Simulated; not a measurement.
# Li12In8, PBE: a self-consistent calculation at fixed positions

Program: an electronic-structure code (development build), plane waves with its own PAW datasets. The cell is disordered. It was generated, and needn't be a real material.

## Input

Lengths are in Å, energies in eV and positions fractional. Keys for the starting density, mixing and convergence are left out.

```yaml
crystal:
  lattice:
    - [7.43449, 1.199712, -0.47624]
    - [-0.932534, 7.467695, -0.660309]
    - [-0.682739, -0.622716, 7.212211]
  atoms:
    - { symbol: Li, position: [0.902931, 0.800969, 0.830511] }
    - { symbol: Li, position: [0.888024, 0.585477, 0.501443] }
    - { symbol: Li, position: [0.890499, 0.322375, 0.758346] }
    - { symbol: Li, position: [0.210086, 0.255494, 0.404821] }
    - { symbol: Li, position: [0.273017, 0.140044, 0.73995] }
    - { symbol: Li, position: [0.464577, 0.774836, 0.376276] }
    - { symbol: Li, position: [0.404917, 0.531524, 0.055589] }
    - { symbol: Li, position: [0.253666, 0.808791, 0.917565] }
    - { symbol: Li, position: [0.601905, 0.574413, 0.679895] }
    - { symbol: Li, position: [0.517444, 0.388402, 0.358117] }
    - { symbol: Li, position: [0.187114, 0.485532, 0.720576] }
    - { symbol: Li, position: [0.562134, 0.899311, 0.837137] }
    - { symbol: In, position: [0.071516, 0.121455, 0.020631] }
    - { symbol: In, position: [0.773668, 0.572467, 0.036346] }
    - { symbol: In, position: [0.84491, 0.253481, 0.286925] }
    - { symbol: In, position: [0.444139, 0.056946, 0.172867] }
    - { symbol: In, position: [0.121643, 0.611819, 0.250787] }
    - { symbol: In, position: [0.608714, 0.246526, 0.937576] }
    - { symbol: In, position: [0.785027, 0.8885, 0.28443] }
    - { symbol: In, position: [0.615074, 0.104006, 0.557208] }
kpoints:
  mp_grid: { grid: [3, 3, 3], shift: [0.5, 0.5, 0.5] }
magnetization:
  spin_polarized: false
scf:
  occupations: { method: fermi_dirac }
  lower_state_search: "off"
hamiltonian:
  pseudopotentials: { kind: paw }
  xc: pbe
basis:
  ecutwfc: 420
```

## Result

- Free energy: -47237.7960 eV per cell, -2361.8898 eV per atom (its zero depends on the PAW datasets)
- Energy extrapolated to zero smearing: -47237.6615 eV per cell
- Valence electrons: 140
- k-points at the start of the run: 14
- Spin: not polarised

Electrons near each atom are the smooth valence density's integral over a sphere (radii in Å: Li 1.40, In 1.40). The spheres may overlap, only waves up to 11 Å⁻¹ are summed, and the values aren't ionic charges.

| Atom | Electrons |
|---|---|
| Li 1 | 2.61 |
| Li 2 | 2.69 |
| Li 3 | 2.73 |
| Li 4 | 2.68 |
| Li 5 | 2.62 |
| Li 6 | 2.68 |
| Li 7 | 2.72 |
| Li 8 | 2.70 |
| Li 9 | 2.64 |
| Li 10 | 2.78 |
| Li 11 | 2.55 |
| Li 12 | 2.76 |
| In 13 | 11.50 |
| In 14 | 11.62 |
| In 15 | 11.58 |
| In 16 | 11.64 |
| In 17 | 11.43 |
| In 18 | 11.66 |
| In 19 | 11.56 |
| In 20 | 11.58 |

Long-wave Fourier components of the smooth valence density, as its integral over the cell times exp(-iG·r), in electrons:

| h k l | d, Å | Re | Im |
|---|---|---|---|
| 0 1 0 | 7.457 | 11.0 | -19.2 |
| 1 0 0 | 7.437 | -3.56 | 26.0 |
| 0 0 1 | 7.080 | 20.3 | -30.2 |
| 1 0 -1 | 5.609 | 0.06 | 7.94 |
| 0 1 -1 | 5.585 | -6.89 | -0.19 |
| 1 1 0 | 5.304 | -8.55 | 10.1 |
| 1 -1 0 | 5.228 | -19.8 | -6.75 |
| 1 1 -1 | 4.802 | -0.28 | -22.4 |
| 0 1 1 | 4.777 | 2.29 | -6.38 |
| 1 0 1 | 4.752 | 7.17 | -11.9 |
| 1 -1 -1 | 4.219 | 2.84 | -23.4 |
| 1 -1 1 | 4.192 | 16.2 | -9.69 |
| 1 1 1 | 3.846 | 9.18 | -10.9 |
| 0 2 0 | 3.728 | -1.69 | -27.3 |

This state isn't known to be the ground state.
